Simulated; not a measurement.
# Cs2V2O6, PBEsol: a self-consistent calculation at fixed positions

Program: an electronic-structure code (development build), plane waves with its own PAW datasets. The cell is a known structure type with other elements put in, at an estimated volume. It was generated, and needn't be a real material.

## Input

Lengths are in Å, energies in eV and positions fractional. Keys for the starting density, mixing and convergence are left out.

```yaml
crystal:
  lattice:
    - [2.98825701, 5.1758067, 0.0]
    - [-2.98825701, 5.1758067, 0.0]
    - [0.0, -3.4505378, 4.95802502]
  atoms:
    - { symbol: Cs, position: [0.0, 0.0, 0.0] }
    - { symbol: Cs, position: [0.5, 0.5, 0.5] }
    - { symbol: V, position: [0.22083, 0.22083, 0.66249] }
    - { symbol: V, position: [0.72083, 0.72083, 0.16249] }
    - { symbol: O, position: [0.40086, 0.52216, 0.85798] }
    - { symbol: O, position: [0.93496, 0.40086, 0.85798] }
    - { symbol: O, position: [0.52216, 0.93496, 0.85798] }
    - { symbol: O, position: [0.43496, 0.02216, 0.35798] }
    - { symbol: O, position: [0.02216, 0.90086, 0.35798] }
    - { symbol: O, position: [0.90086, 0.43496, 0.35798] }
kpoints:
  mp_grid: { grid: [4, 4, 4], shift: [0.0, 0.0, 0.5] }
magnetization:
  spin_polarized: false
scf:
  occupations: { method: fermi_dirac }
  lower_state_search: "off"
hamiltonian:
  pseudopotentials: { kind: paw }
  xc: pbesol
basis:
  ecutwfc: 420
```

## Result

- Free energy: -20303.5650 eV per cell, -2030.3565 eV per atom (its zero depends on the PAW datasets)
- Energy extrapolated to zero smearing: -20303.5219 eV per cell
- Valence electrons: 80
- k-points at the start of the run: 10
- Spin: not polarised

Electrons near each atom are the smooth valence density's integral over a sphere (radii in Å: Cs 1.40, V 1.40, O 0.95). The spheres may overlap, only waves up to 11 Å⁻¹ are summed, and the values aren't ionic charges.

| Atom | Electrons |
|---|---|
| Cs 1 | 6.85 |
| Cs 2 | 6.85 |
| V 3 | 11.88 |
| V 4 | 11.88 |
| O 5 | 5.48 |
| O 6 | 5.48 |
| O 7 | 5.48 |
| O 8 | 5.48 |
| O 9 | 5.48 |
| O 10 | 5.48 |

Long-wave Fourier components of the smooth valence density, as its integral over the cell times exp(-iG·r), in electrons:

| h k l | d, Å | Re | Im |
|---|---|---|---|
| 0 1 -1 | 4.248 | -14.4 | 13.8 |
| 1 0 -1 | 4.248 | -14.4 | 13.8 |
| 1 1 0 | 4.248 | -14.4 | -13.8 |
| 0 1 1 | 3.020 | 13.6 | 4.51 |
| 1 0 1 | 3.020 | 13.6 | 4.51 |
| 1 1 -2 | 3.020 | 13.6 | -4.51 |
| 1 2 -1 | 2.988 | 12.3 | 0.00 |
| 1 -1 0 | 2.988 | 12.3 | 0.00 |
| 2 1 -1 | 2.988 | 12.3 | 0.00 |
| 1 2 0 | 2.559 | -8.67 | 6.93 |
| 2 1 0 | 2.559 | 8.67 | -6.93 |
| 1 2 -2 | 2.559 | 8.67 | 6.93 |
| 1 -1 1 | 2.559 | -8.67 | 6.93 |
| 1 -1 -1 | 2.559 | 8.67 | 6.93 |

This state isn't known to be the ground state.
